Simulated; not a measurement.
# Ni2O8Au4, a composed functional: a self-consistent calculation at fixed positions

Program: an electronic-structure code (development build), plane waves with its own PAW datasets. The cell is a known structure type with other elements put in, at an estimated volume. It was generated, and needn't be a real material.

## Input

Lengths are in Å, energies in eV and positions fractional. Keys for the starting density, mixing and convergence are left out.

```yaml
crystal:
  lattice:
    - [0.0, 4.53115787, 4.53115787]
    - [4.53115787, 0.0, 4.53115787]
    - [4.53115787, 4.53115787, 0.0]
  atoms:
    - { symbol: Ni, position: [0.0, 0.0, 0.0] }
    - { symbol: Ni, position: [0.25, 0.25, 0.25] }
    - { symbol: O, position: [0.375, 0.375, 0.375] }
    - { symbol: O, position: [0.375, 0.875, 0.875] }
    - { symbol: O, position: [0.375, 0.375, 0.875] }
    - { symbol: O, position: [0.875, 0.375, 0.875] }
    - { symbol: O, position: [0.875, 0.375, 0.375] }
    - { symbol: O, position: [0.875, 0.875, 0.875] }
    - { symbol: O, position: [0.375, 0.875, 0.375] }
    - { symbol: O, position: [0.875, 0.875, 0.375] }
    - { symbol: Au, position: [0.125, 0.625, 0.625] }
    - { symbol: Au, position: [0.625, 0.625, 0.125] }
    - { symbol: Au, position: [0.625, 0.125, 0.625] }
    - { symbol: Au, position: [0.625, 0.625, 0.625] }
kpoints:
  mp_grid: { grid: [4, 4, 4], shift: [0.0, 0.0, 0.0] }
magnetization:
  spin_polarized: false
scf:
  occupations: { method: fermi_dirac }
  lower_state_search: "off"
hamiltonian:
  pseudopotentials: { kind: paw }
  xc:
    exchange: { pbe: { weight: 1.0, kappa: 1.077, mu: 0.1365 } }
    correlation: lyp
basis:
  ecutwfc: 420
```

## Result

- Free energy: -68095.4653 eV per cell, -4863.9618 eV per atom (its zero depends on the PAW datasets)
- Energy extrapolated to zero smearing: -68095.2137 eV per cell
- Valence electrons: 160
- k-points at the start of the run: 8
- Spin: not polarised

Electrons near each atom are the smooth valence density's integral over a sphere (radii in Å: Ni 1.38, O 0.95, Au 1.40). The spheres may overlap, only waves up to 11 Å⁻¹ are summed, and the values aren't ionic charges.

| Atom | Electrons |
|---|---|
| Ni 1 | 17.75 |
| Ni 2 | 17.75 |
| O 3 | 5.49 |
| O 4 | 5.49 |
| O 5 | 5.49 |
| O 6 | 5.49 |
| O 7 | 5.49 |
| O 8 | 5.49 |
| O 9 | 5.49 |
| O 10 | 5.49 |
| Au 11 | 17.75 |
| Au 12 | 17.75 |
| Au 13 | 17.75 |
| Au 14 | 17.75 |

Long-wave Fourier components of the smooth valence density, as its integral over the cell times exp(-iG·r), in electrons:

| h k l | d, Å | Re | Im |
|---|---|---|---|
| 0 0 1 | 5.232 | -6.33 | 6.33 |
| 0 1 0 | 5.232 | -6.33 | 6.33 |
| 1 0 0 | 5.232 | -6.33 | 6.33 |
| 1 1 1 | 5.232 | -6.33 | -6.33 |
| 1 2 1 | 3.204 | 27.6 | 0.00 |
| 2 1 1 | 3.204 | 27.6 | 0.00 |
| 0 1 -1 | 3.204 | 27.6 | 0.00 |
| 1 0 -1 | 3.204 | 27.6 | 0.00 |
| 1 1 2 | 3.204 | 27.6 | 0.00 |
| 1 -1 0 | 3.204 | 27.6 | 0.00 |
| 1 2 2 | 2.732 | 28.0 | -28.0 |
| 2 1 2 | 2.732 | 28.0 | -28.0 |
| 0 1 2 | 2.732 | 28.0 | 28.0 |
| 0 2 1 | 2.732 | 28.0 | 28.0 |

This state isn't known to be the ground state.
